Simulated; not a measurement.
# O4SrSiLi2, a composed functional: a self-consistent calculation at fixed positions

Program: an electronic-structure code (development build), plane waves with its own PAW datasets. The cell is a known structure type with other elements put in, then strained and with its atoms displaced. It was generated, and needn't be a real material.

## Input

Lengths are in Å, energies in eV and positions fractional. Keys for the starting density, mixing and convergence are left out.

```yaml
crystal:
  lattice:
    - [-2.68556, 2.559362, 3.372104]
    - [2.621568, -2.594379, 3.349517]
    - [2.701583, 2.610402, -3.399401]
  atoms:
    - { symbol: O, position: [0.319661, 0.353591, 0.38769] }
    - { symbol: O, position: [0.653502, 0.988936, 0.955648] }
    - { symbol: O, position: [0.944017, 0.953427, 0.612088] }
    - { symbol: O, position: [0.025766, 0.641508, 0.975174] }
    - { symbol: Sr, position: [0.555251, 0.529649, 0.053383] }
    - { symbol: Si, position: [0.978491, 0.970536, 0.994745] }
    - { symbol: Li, position: [0.736207, 0.222711, 0.449273] }
    - { symbol: Li, position: [0.220924, 0.751909, 0.487205] }
kpoints:
  mp_grid: { grid: [5, 4, 5], shift: [0.5, 0.5, 0.5] }
magnetization:
  spin_polarized: false
scf:
  occupations: { method: fermi_dirac, width: 0.0202 }
  lower_state_search: "off"
hamiltonian:
  pseudopotentials: { kind: paw }
  xc: { exchange: slater, correlation: pbe }
basis:
  ecutwfc: 420
```

## Result

- Free energy: -6593.6122 eV per cell, -824.2015 eV per atom (its zero depends on the PAW datasets)
- Energy extrapolated to zero smearing: -6593.6122 eV per cell
- Valence electrons: 44
- k-points at the start of the run: 50
- Spin: not polarised

Electrons near each atom are the smooth valence density's integral over a sphere (radii in Å: O 0.95, Sr 1.40, Si 1.40, Li 1.40). The spheres may overlap, only waves up to 11 Å⁻¹ are summed, and the values aren't ionic charges.

| Atom | Electrons |
|---|---|
| O 1 | 5.60 |
| O 2 | 5.81 |
| O 3 | 5.68 |
| O 4 | 5.73 |
| Sr 5 | 8.18 |
| Si 6 | 6.28 |
| Li 7 | 3.26 |
| Li 8 | 3.58 |

Long-wave Fourier components of the smooth valence density, as its integral over the cell times exp(-iG·r), in electrons:

| h k l | d, Å | Re | Im |
|---|---|---|---|
| 1 0 -1 | 4.211 | 0.24 | 1.28 |
| 0 1 0 | 4.135 | -0.27 | 3.33 |
| 0 1 -1 | 4.118 | 0.41 | -0.54 |
| 1 0 0 | 4.077 | 0.95 | 2.90 |
| 0 0 1 | 3.719 | 5.12 | -0.48 |
| 1 -1 0 | 3.697 | 6.79 | 1.16 |
| 1 1 -1 | 3.360 | -3.39 | -1.21 |
| 1 -1 -1 | 2.661 | -3.28 | 1.03 |
| 1 -1 1 | 2.585 | -3.88 | -2.06 |
| 1 1 -2 | 2.519 | 7.42 | 13.7 |
| 2 0 -1 | 2.494 | 7.58 | -13.5 |
| 0 2 -1 | 2.480 | 7.17 | -11.5 |
| 1 1 0 | 2.468 | 3.72 | 11.3 |
| 1 0 -2 | 2.252 | -2.74 | 5.18 |

This state isn't known to be the ground state.
